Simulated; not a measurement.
# Ba3SnOH4PtNa2, PBE: a self-consistent calculation at fixed positions

Program: an electronic-structure code (development build), plane waves with its own PAW datasets. The cell is a stack of two films. It was generated, and needn't be a real material.

## Input

Lengths are in Å, energies in eV and positions fractional. Keys for the starting density, mixing and convergence are left out.

```yaml
crystal:
  lattice:
    - [5.187381, 0.000855, 0.006099]
    - [-0.227243, 5.178925, -0.000328]
    - [0.011694, -0.000116, 9.961453]
  atoms:
    - { symbol: Ba, position: [0.480882, 0.427408, 0.155784] }
    - { symbol: Ba, position: [0.467969, 0.951832, 0.436951] }
    - { symbol: Ba, position: [0.004265, 0.922966, 0.149426] }
    - { symbol: Sn, position: [0.998881, 0.425778, 0.443013] }
    - { symbol: O, position: [0.480453, 0.893495, 0.141182] }
    - { symbol: H, position: [0.876266, 0.835792, 0.676578] }
    - { symbol: H, position: [0.622874, 0.109191, 0.863543] }
    - { symbol: H, position: [0.377553, 0.335332, 0.732421] }
    - { symbol: H, position: [0.179237, 0.559855, 0.863504] }
    - { symbol: Pt, position: [0.41603, 0.310353, 0.874427] }
    - { symbol: Na, position: [0.395638, 0.835512, 0.700152] }
    - { symbol: Na, position: [0.885464, 0.339231, 0.704717] }
kpoints:
  mp_grid: { grid: [4, 4, 2], shift: [0.0, 0.0, 0.0] }
magnetization:
  spin_polarized: false
scf:
  occupations: { method: fermi_dirac }
  lower_state_search: "off"
hamiltonian:
  pseudopotentials: { kind: paw }
  xc: pbe
basis:
  ecutwfc: 420
```

## Result

- Free energy: -40001.2405 eV per cell, -3333.4367 eV per atom (its zero depends on the PAW datasets)
- Energy extrapolated to zero smearing: -40001.1823 eV per cell
- Valence electrons: 90
- k-points at the start of the run: 20
- Spin: not polarised

Electrons near each atom are the smooth valence density's integral over a sphere (radii in Å: Ba 1.40, Sn 1.40, O 0.95, H 0.66, Pt 1.40, Na 1.40). The spheres may overlap, only waves up to 11 Å⁻¹ are summed, and the values aren't ionic charges.

| Atom | Electrons |
|---|---|
| Ba 1 | 7.49 |
| Ba 2 | 7.39 |
| Ba 3 | 7.42 |
| Sn 4 | 12.23 |
| O 5 | 5.61 |
| H 6 | 0.57 |
| H 7 | 0.78 |
| H 8 | 0.84 |
| H 9 | 0.63 |
| Pt 10 | 17.41 |
| Na 11 | 8.29 |
| Na 12 | 8.34 |

Long-wave Fourier components of the smooth valence density, as its integral over the cell times exp(-iG·r), in electrons:

| h k l | d, Å | Re | Im |
|---|---|---|---|
| 0 0 1 | 9.961 | 1.02 | 4.85 |
| 1 0 0 | 5.182 | -14.0 | -10.2 |
| 0 1 0 | 5.179 | -5.55 | -13.6 |
| 0 0 2 | 4.981 | -7.22 | 1.61 |
| 1 0 1 | 4.602 | -14.1 | -11.9 |
| 0 1 -1 | 4.595 | -8.57 | 1.22 |
| 0 1 1 | 4.595 | 14.0 | -10.7 |
| 1 0 -1 | 4.593 | -20.2 | 1.02 |
| 1 -1 0 | 3.746 | -12.3 | 0.57 |
| 1 0 2 | 3.595 | 11.8 | -3.68 |
| 0 1 -2 | 3.590 | -21.1 | 9.29 |
| 0 1 2 | 3.590 | 14.4 | -13.9 |
| 1 0 -2 | 3.587 | -0.68 | 2.70 |
| 1 1 0 | 3.586 | -8.36 | -4.05 |

This state isn't known to be the ground state.
